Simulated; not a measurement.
# RuIO, r2SCAN: a self-consistent calculation at fixed positions

Program: an electronic-structure code (development build), plane waves with its own PAW datasets. The system is an isolated atom, molecule or cluster in a periodic box.

## Input

Lengths are in Å, energies in eV and positions fractional. Keys for the starting density, mixing and convergence are left out.

```yaml
crystal:
  lattice:
    - [14.824491, 0.0, 0.0]
    - [0.0, 14.824491, 0.0]
    - [0.0, 0.0, 14.824491]
  atoms:
    - { symbol: Ru, position: [0.5, 0.5, 0.5] }
    - { symbol: I, position: [0.5, 0.5, 0.680159511] }
    - { symbol: O, position: [0.5, 0.5, 0.368410431] }
kpoints:
  mp_grid: { grid: [1, 1, 1], shift: [0.0, 0.0, 0.0] }
magnetization:
  spin_polarized: false
scf:
  occupations: { method: fermi_dirac }
  lower_state_search: "off"
hamiltonian:
  pseudopotentials: { kind: paw }
  xc: r2scan
total_charge: -1
basis:
  ecutwfc: 500
```

## Result

- Free energy: -13983.9572 eV per cell, -4661.3191 eV per atom (its zero depends on the PAW datasets)
- Energy extrapolated to zero smearing: -13983.8258 eV per cell
- Valence electrons: 40
- k-points at the start of the run: 1
- Spin: not polarised

Electrons near each atom are the smooth valence density's integral over a sphere (radii in Å: Ru 1.40, I 1.40, O 0.95). The spheres may overlap, only waves up to 11 Å⁻¹ are summed, and the values aren't ionic charges.

| Atom | Electrons |
|---|---|
| Ru 1 | 14.77 |
| I 2 | 15.11 |
| O 3 | 5.42 |

Long-wave Fourier components of the smooth valence density, as its integral over the cell times exp(-iG·r), in electrons:

| h k l | d, Å | Re | Im |
|---|---|---|---|
| 0 0 1 | 14.825 | -27.2 | 10.6 |
| 0 1 0 | 14.825 | -38.9 | 0.00 |
| 1 0 0 | 14.825 | -38.9 | 0.00 |
| 0 1 1 | 10.482 | 26.5 | -10.3 |
| 0 1 -1 | 10.482 | 26.5 | 10.3 |
| 1 0 1 | 10.482 | 26.5 | -10.3 |
| 1 0 -1 | 10.482 | 26.5 | 10.3 |
| 1 1 0 | 10.482 | 38.0 | 0.00 |
| 1 -1 0 | 10.482 | 38.0 | 0.00 |
| 1 1 1 | 8.559 | -25.9 | 9.97 |
| 1 1 -1 | 8.559 | -25.9 | -9.97 |
| 1 -1 1 | 8.559 | -25.9 | 9.97 |
| 1 -1 -1 | 8.559 | -25.9 | -9.97 |
| 0 0 2 | 7.412 | 4.14 | -6.00 |

This state isn't known to be the ground state.
